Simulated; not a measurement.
# Mn4Ge4Y4, PBE: a self-consistent calculation at fixed positions

Program: an electronic-structure code (development build), plane waves with its own PAW datasets. The cell matches entry 1533963 of the Crystallography Open Database, at 1.029 times its volume per atom.

## Input

Lengths are in Å, energies in eV and positions fractional. Keys for the starting density, mixing and convergence are left out.

```yaml
crystal:
  lattice:
    - [7.10954, 0.0, 0.0]
    - [0.0, 4.145802, 0.0]
    - [0.0, 0.0, 8.247188]
  atoms:
    - { symbol: Mn, position: [0.151, 0.25, 0.053] }
    - { symbol: Mn, position: [0.349, 0.75, 0.553] }
    - { symbol: Mn, position: [0.651, 0.25, 0.447] }
    - { symbol: Mn, position: [0.849, 0.75, 0.947] }
    - { symbol: Ge, position: [0.271, 0.25, 0.369] }
    - { symbol: Ge, position: [0.229, 0.75, 0.869] }
    - { symbol: Ge, position: [0.771, 0.25, 0.131] }
    - { symbol: Ge, position: [0.729, 0.75, 0.631] }
    - { symbol: "Y", position: [0.024, 0.25, 0.683] }
    - { symbol: "Y", position: [0.476, 0.75, 0.183] }
    - { symbol: "Y", position: [0.524, 0.25, 0.817] }
    - { symbol: "Y", position: [0.976, 0.75, 0.317] }
kpoints:
  mp_grid: { grid: [3, 4, 3], shift: [0.5, 0.0, 0.5] }
magnetization:
  spin_polarized: false
scf:
  occupations: { method: fermi_dirac }
  lower_state_search: "off"
hamiltonian:
  pseudopotentials: { kind: paw }
  xc: pbe
basis:
  ecutwfc: 420
```

## Result

- Free energy: -48172.7737 eV per cell, -4014.3978 eV per atom (its zero depends on the PAW datasets)
- Energy extrapolated to zero smearing: -48172.4236 eV per cell
- Valence electrons: 160
- k-points at the start of the run: 12
- Spin: not polarised

Electrons near each atom are the smooth valence density's integral over a sphere (radii in Å: Mn 1.40, Ge 1.40, Y 1.40). The spheres may overlap, only waves up to 11 Å⁻¹ are summed, and the values aren't ionic charges.

| Atom | Electrons |
|---|---|
| Mn 1 | 14.27 |
| Mn 2 | 14.27 |
| Mn 3 | 14.27 |
| Mn 4 | 14.27 |
| Ge 5 | 13.05 |
| Ge 6 | 13.05 |
| Ge 7 | 13.05 |
| Ge 8 | 13.05 |
| Y 9 | 8.88 |
| Y 10 | 8.88 |
| Y 11 | 8.88 |
| Y 12 | 8.88 |

Long-wave Fourier components of the smooth valence density, as the integral over the cell of the density times exp(-iG·r), in electrons:

| h k l | d, Å | Re | Im |
|---|---|---|---|
| 1 0 1 | 5.385 | 20.0 | 0.00 |
| 1 0 -1 | 5.385 | 20.0 | 0.00 |
| 0 0 2 | 4.124 | 16.1 | 0.00 |
| 0 1 1 | 3.704 | -23.3 | 0.00 |
| 0 1 -1 | 3.704 | 23.3 | 0.00 |
| 1 0 2 | 3.567 | 16.2 | 0.00 |
| 1 0 -2 | 3.567 | -16.2 | 0.00 |
| 2 0 0 | 3.555 | -31.8 | 0.00 |
| 1 1 1 | 3.285 | -4.93 | 0.00 |
| 1 1 -1 | 3.285 | -4.93 | 0.00 |
| 1 -1 1 | 3.285 | 4.93 | 0.00 |
| 1 -1 -1 | 3.285 | 4.93 | 0.00 |
| 2 0 1 | 3.264 | 0.55 | 0.00 |
| 2 0 -1 | 3.264 | -0.55 | 0.00 |

This state isn't known to be the ground state. Spin polarisation was switched off, and a magnetic state may lie much lower.
